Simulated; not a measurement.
# Au6Ca2, a composed functional: a self-consistent calculation at fixed positions

Program: an electronic-structure code (development build), plane waves with its own PAW datasets. The cell is a known structure type with other elements put in, then strained and with its atoms displaced. It was generated, and needn't be a real material.

## Input

Lengths are in Å, energies in eV and positions fractional. Keys for the starting density, mixing and convergence are left out.

```yaml
crystal:
  lattice:
    - [3.612468, 0.000299, -0.001439]
    - [1.805793, -5.330382, -0.003137]
    - [0.003141, -0.003574, -7.881816]
  atoms:
    - { symbol: Au, position: [0.616934, 0.756771, 0.953887] }
    - { symbol: Au, position: [0.368162, 0.226729, 0.454795] }
    - { symbol: Au, position: [0.391221, 0.22724, 0.052178] }
    - { symbol: Au, position: [0.629981, 0.754154, 0.55714] }
    - { symbol: Au, position: [0.098161, 0.826684, 0.749675] }
    - { symbol: Au, position: [0.894957, 0.183129, 0.253338] }
    - { symbol: Ca, position: [0.852053, 0.305735, 0.74209] }
    - { symbol: Ca, position: [0.15643, 0.677024, 0.246986] }
kpoints:
  mp_grid: { grid: [5, 4, 3], shift: [0.0, 0.5, 0.5] }
magnetization:
  spin_polarized: false
scf:
  occupations: { method: fermi_dirac, width: 0.0866 }
  lower_state_search: "off"
hamiltonian:
  pseudopotentials: { kind: paw }
  xc: { exchange: slater, correlation: lda }
basis:
  ecutwfc: 420
```

## Result

- Free energy: -80733.8742 eV per cell, -10091.7343 eV per atom (its zero depends on the PAW datasets)
- Energy extrapolated to zero smearing: -80733.8431 eV per cell
- Valence electrons: 134
- k-points at the start of the run: 30
- Spin: not polarised

Electrons near each atom are the smooth valence density's integral over a sphere (radii in Å: Au 1.40, Ca 1.40). The spheres may overlap, only waves up to 11 Å⁻¹ are summed, and the values aren't ionic charges.

| Atom | Electrons |
|---|---|
| Au 1 | 18.16 |
| Au 2 | 18.20 |
| Au 3 | 18.19 |
| Au 4 | 18.22 |
| Au 5 | 18.48 |
| Au 6 | 18.47 |
| Ca 7 | 8.71 |
| Ca 8 | 8.64 |

Long-wave Fourier components of the smooth valence density, as its integral over the cell times exp(-iG·r), in electrons:

| h k l | d, Å | Re | Im |
|---|---|---|---|
| 0 0 1 | 7.882 | -0.52 | 0.61 |
| 0 1 0 | 5.330 | 13.5 | -0.47 |
| 0 1 1 | 4.417 | -32.1 | 1.84 |
| 0 1 -1 | 4.414 | 32.3 | 0.66 |
| 0 0 2 | 3.941 | 4.01 | -3.01 |
| 1 0 0 | 3.422 | -9.25 | 0.67 |
| 1 1 0 | 3.421 | -9.47 | -1.85 |
| 0 1 2 | 3.170 | -1.98 | 0.65 |
| 0 1 -2 | 3.167 | -3.27 | -0.27 |
| 1 1 1 | 3.139 | 9.79 | 1.42 |
| 1 0 1 | 3.139 | -7.76 | 0.80 |
| 1 0 -1 | 3.138 | 3.29 | -0.03 |
| 1 1 -1 | 3.137 | -7.44 | 0.50 |
| 0 2 0 | 2.665 | -60.3 | -4.45 |

This state isn't known to be the ground state.
